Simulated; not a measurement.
# Si6Zr2, r2SCAN: a self-consistent calculation at fixed positions

Program: an electronic-structure code (development build), plane waves with its own PAW datasets. The cell is a known structure type with other elements put in, then strained and with its atoms displaced. It was generated, and needn't be a real material.

## Input

Lengths are in Å, energies in eV and positions fractional. Keys for the starting density, mixing and convergence are left out.

```yaml
crystal:
  lattice:
    - [0.086427, 4.126222, -0.024088]
    - [3.995941, 0.086427, 0.095886]
    - [1.833999, 2.158373, -8.844936]
  atoms:
    - { symbol: Si, position: [0.485577, 0.940769, 0.97346] }
    - { symbol: Si, position: [0.935799, 0.467947, 0.01247] }
    - { symbol: Si, position: [0.742732, 0.21716, 0.485387] }
    - { symbol: Si, position: [0.264713, 0.687066, 0.527233] }
    - { symbol: Si, position: [0.451422, 0.360289, 0.223266] }
    - { symbol: Si, position: [0.613154, 0.598185, 0.760499] }
    - { symbol: Zr, position: [0.167972, 0.099633, 0.770466] }
    - { symbol: Zr, position: [0.878807, 0.863373, 0.238489] }
kpoints:
  mp_grid: { grid: [5, 5, 2], shift: [0.0, 0.0, 0.5] }
magnetization:
  spin_polarized: false
scf:
  occupations: { method: fermi_dirac, width: 0.0309 }
  lower_state_search: "off"
hamiltonian:
  pseudopotentials: { kind: paw }
  xc: r2scan
basis:
  ecutwfc: 500
```

## Result

- Free energy: -12223.4868 eV per cell, -1527.9358 eV per atom (its zero depends on the PAW datasets)
- Energy extrapolated to zero smearing: -12223.4811 eV per cell
- Valence electrons: 48
- k-points at the start of the run: 25
- Spin: not polarised

Electrons near each atom are the smooth valence density's integral over a sphere (radii in Å: Si 1.40, Zr 1.40). The spheres may overlap, only waves up to 11 Å⁻¹ are summed, and the values aren't ionic charges.

| Atom | Electrons |
|---|---|
| Si 1 | 3.34 |
| Si 2 | 3.36 |
| Si 3 | 3.05 |
| Si 4 | 3.06 |
| Si 5 | 3.34 |
| Si 6 | 3.31 |
| Zr 7 | 10.12 |
| Zr 8 | 10.00 |

Long-wave Fourier components of the smooth valence density, as its integral over the cell times exp(-iG·r), in electrons:

| h k l | d, Å | Re | Im |
|---|---|---|---|
| 0 0 1 | 8.873 | 2.99 | 0.56 |
| 0 0 2 | 4.436 | -12.1 | 0.57 |
| 1 0 1 | 4.028 | 11.6 | -1.90 |
| 1 0 0 | 4.005 | 5.63 | -0.17 |
| 0 1 0 | 3.933 | 8.03 | 1.10 |
| 0 1 1 | 3.854 | 8.06 | 1.17 |
| 1 0 2 | 3.404 | -4.44 | 0.83 |
| 0 1 -1 | 3.383 | -5.63 | -0.93 |
| 1 0 -1 | 3.362 | -8.97 | 1.63 |
| 0 1 2 | 3.237 | -5.96 | 0.86 |
| 0 0 3 | 2.958 | -4.15 | 0.66 |
| 1 1 1 | 2.931 | 9.66 | -2.35 |
| 1 -1 0 | 2.808 | 8.54 | -2.73 |
| 1 1 0 | 2.804 | -0.27 | -0.49 |

This state isn't known to be the ground state.
